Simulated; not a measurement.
# Ru4Fe8, PBE: a self-consistent calculation at fixed positions

Program: an electronic-structure code (development build), plane waves with its own PAW datasets. The cell is a known structure type with other elements put in, at an estimated volume. It was generated, and needn't be a real material.

## Input

Lengths are in Å, energies in eV and positions fractional. Keys for the starting density, mixing and convergence are left out.

```yaml
crystal:
  lattice:
    - [4.585333, 0.0, 0.0]
    - [-2.292666, 3.971016, 0.0]
    - [0.0, 0.0, 7.62021]
  atoms:
    - { symbol: Ru, position: [0.33333, 0.66667, 0.56934] }
    - { symbol: Ru, position: [0.66666, 0.33333, 0.06934] }
    - { symbol: Ru, position: [0.33333, 0.66667, 0.93066] }
    - { symbol: Ru, position: [0.66667, 0.33334, 0.43066] }
    - { symbol: Fe, position: [0.0, 0.0, 0.5] }
    - { symbol: Fe, position: [0.0, 0.0, 0.0] }
    - { symbol: Fe, position: [0.17084, 0.34169, 0.25] }
    - { symbol: Fe, position: [0.82915, 0.17084, 0.75] }
    - { symbol: Fe, position: [0.65831, 0.82915, 0.25] }
    - { symbol: Fe, position: [0.82916, 0.65831, 0.75] }
    - { symbol: Fe, position: [0.17085, 0.82916, 0.25] }
    - { symbol: Fe, position: [0.34169, 0.17085, 0.75] }
kpoints:
  mp_grid: { grid: [5, 5, 3], shift: [0.0, 0.0, 0.0] }
magnetization:
  spin_polarized: false
scf:
  occupations: { method: fermi_dirac }
  lower_state_search: "off"
hamiltonian:
  pseudopotentials: { kind: paw }
  xc: pbe
basis:
  ecutwfc: 420
```

## Result

- Free energy: -59356.5187 eV per cell, -4946.3766 eV per atom (its zero depends on the PAW datasets)
- Energy extrapolated to zero smearing: -59356.1399 eV per cell
- Valence electrons: 192
- k-points at the start of the run: 10
- Spin: not polarised

Electrons near each atom are the smooth valence density's integral over a sphere (radii in Å: Ru 1.40, Fe 1.40). The spheres may overlap, only waves up to 11 Å⁻¹ are summed, and the values aren't ionic charges.

| Atom | Electrons |
|---|---|
| Ru 1 | 15.23 |
| Ru 2 | 15.23 |
| Ru 3 | 15.23 |
| Ru 4 | 15.23 |
| Fe 5 | 16.40 |
| Fe 6 | 16.40 |
| Fe 7 | 16.51 |
| Fe 8 | 16.51 |
| Fe 9 | 16.51 |
| Fe 10 | 16.51 |
| Fe 11 | 16.51 |
| Fe 12 | 16.51 |

Long-wave Fourier components of the smooth valence density, as its integral over the cell times exp(-iG·r), in electrons:

| h k l | d, Å | Re | Im |
|---|---|---|---|
| 1 0 0 | 3.971 | 13.2 | 0.00 |
| 1 -1 0 | 3.971 | 13.2 | 0.00 |
| 0 1 0 | 3.971 | 13.2 | 0.00 |
| 0 0 2 | 3.810 | -21.8 | 0.00 |
| 1 0 1 | 3.522 | -6.83 | 0.00 |
| 1 0 -1 | 3.522 | 6.83 | 0.00 |
| 1 -1 1 | 3.522 | 6.83 | 0.00 |
| 1 -1 -1 | 3.522 | -6.83 | 0.00 |
| 0 1 1 | 3.522 | 6.83 | 0.00 |
| 0 1 -1 | 3.522 | -6.83 | 0.00 |
| 1 0 2 | 2.749 | 1.45 | 0.00 |
| 1 0 -2 | 2.749 | 1.45 | 0.00 |
| 1 -1 2 | 2.749 | 1.45 | 0.00 |
| 1 -1 -2 | 2.749 | 1.45 | 0.00 |

This state isn't known to be the ground state.
